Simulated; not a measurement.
# Ca2In3SnP4, PBE: a self-consistent calculation at fixed positions

Program: an electronic-structure code (development build), plane waves with its own PAW datasets. The cell is a crystal's, with a point defect. It was generated, and needn't be a real material.

## Input

Lengths are in Å, energies in eV and positions fractional. Keys for the starting density, mixing and convergence are left out.

```yaml
crystal:
  lattice:
    - [2.012633, 3.535426, 0.060016]
    - [-2.02214, 3.540915, 0.026916]
    - [0.14326, 0.217233, 17.283103]
  atoms:
    - { symbol: Ca, position: [0.890638, 0.082742, 0.505576] }
    - { symbol: Ca, position: [0.982623, 0.041703, 0.021294] }
    - { symbol: In, position: [0.643147, 0.646674, 0.339119] }
    - { symbol: In, position: [0.240803, 0.31595, 0.820222] }
    - { symbol: In, position: [0.694686, 0.616247, 0.185866] }
    - { symbol: Sn, position: [0.302025, 0.405143, 0.660344] }
    - { symbol: P, position: [0.280859, 0.385634, 0.403756] }
    - { symbol: P, position: [0.684013, 0.722197, 0.902185] }
    - { symbol: P, position: [0.338074, 0.332574, 0.081231] }
    - { symbol: P, position: [0.691988, 0.653917, 0.589786] }
kpoints:
  mp_grid: { grid: [5, 5, 1], shift: [0.5, 0.0, 0.5] }
magnetization:
  spin_polarized: false
scf:
  occupations: { method: fermi_dirac, width: 0.115 }
  lower_state_search: "off"
hamiltonian:
  pseudopotentials: { kind: paw }
  xc: pbe
basis:
  ecutwfc: 420
```

## Result

- Free energy: -29476.5025 eV per cell, -2947.6502 eV per atom (its zero depends on the PAW datasets)
- Energy extrapolated to zero smearing: -29476.4130 eV per cell
- Valence electrons: 93
- k-points at the start of the run: 13
- Spin: not polarised

Electrons near each atom are the smooth valence density's integral over a sphere (radii in Å: Ca 1.40, In 1.40, Sn 1.40, P 1.39). The spheres may overlap, only waves up to 11 Å⁻¹ are summed, and the values aren't ionic charges.

| Atom | Electrons |
|---|---|
| Ca 1 | 8.65 |
| Ca 2 | 8.69 |
| In 3 | 11.58 |
| In 4 | 11.48 |
| In 5 | 11.36 |
| Sn 6 | 12.30 |
| P 7 | 4.60 |
| P 8 | 4.44 |
| P 9 | 4.53 |
| P 10 | 4.69 |

Long-wave Fourier components of the smooth valence density, as its integral over the cell times exp(-iG·r), in electrons:

| h k l | d, Å | Re | Im |
|---|---|---|---|
| 0 0 1 | 17.277 | -3.59 | -0.08 |
| 0 0 2 | 8.639 | -1.44 | -2.73 |
| 0 0 3 | 5.759 | 1.59 | -0.98 |
| 0 0 4 | 4.319 | -9.67 | -5.30 |
| 1 1 0 | 3.537 | -9.17 | -3.26 |
| 0 1 0 | 3.509 | -15.9 | -4.57 |
| 1 0 0 | 3.500 | -3.15 | 2.29 |
| 1 1 1 | 3.482 | -23.1 | -9.16 |
| 0 0 5 | 3.455 | 7.51 | -5.62 |
| 1 1 -1 | 3.449 | 17.7 | 2.33 |
| 1 0 1 | 3.448 | 26.9 | 1.63 |
| 0 1 -1 | 3.440 | -13.1 | -1.36 |
| 0 1 1 | 3.438 | 22.4 | 0.04 |
| 1 0 -1 | 3.413 | -18.8 | -6.90 |

This state isn't known to be the ground state.
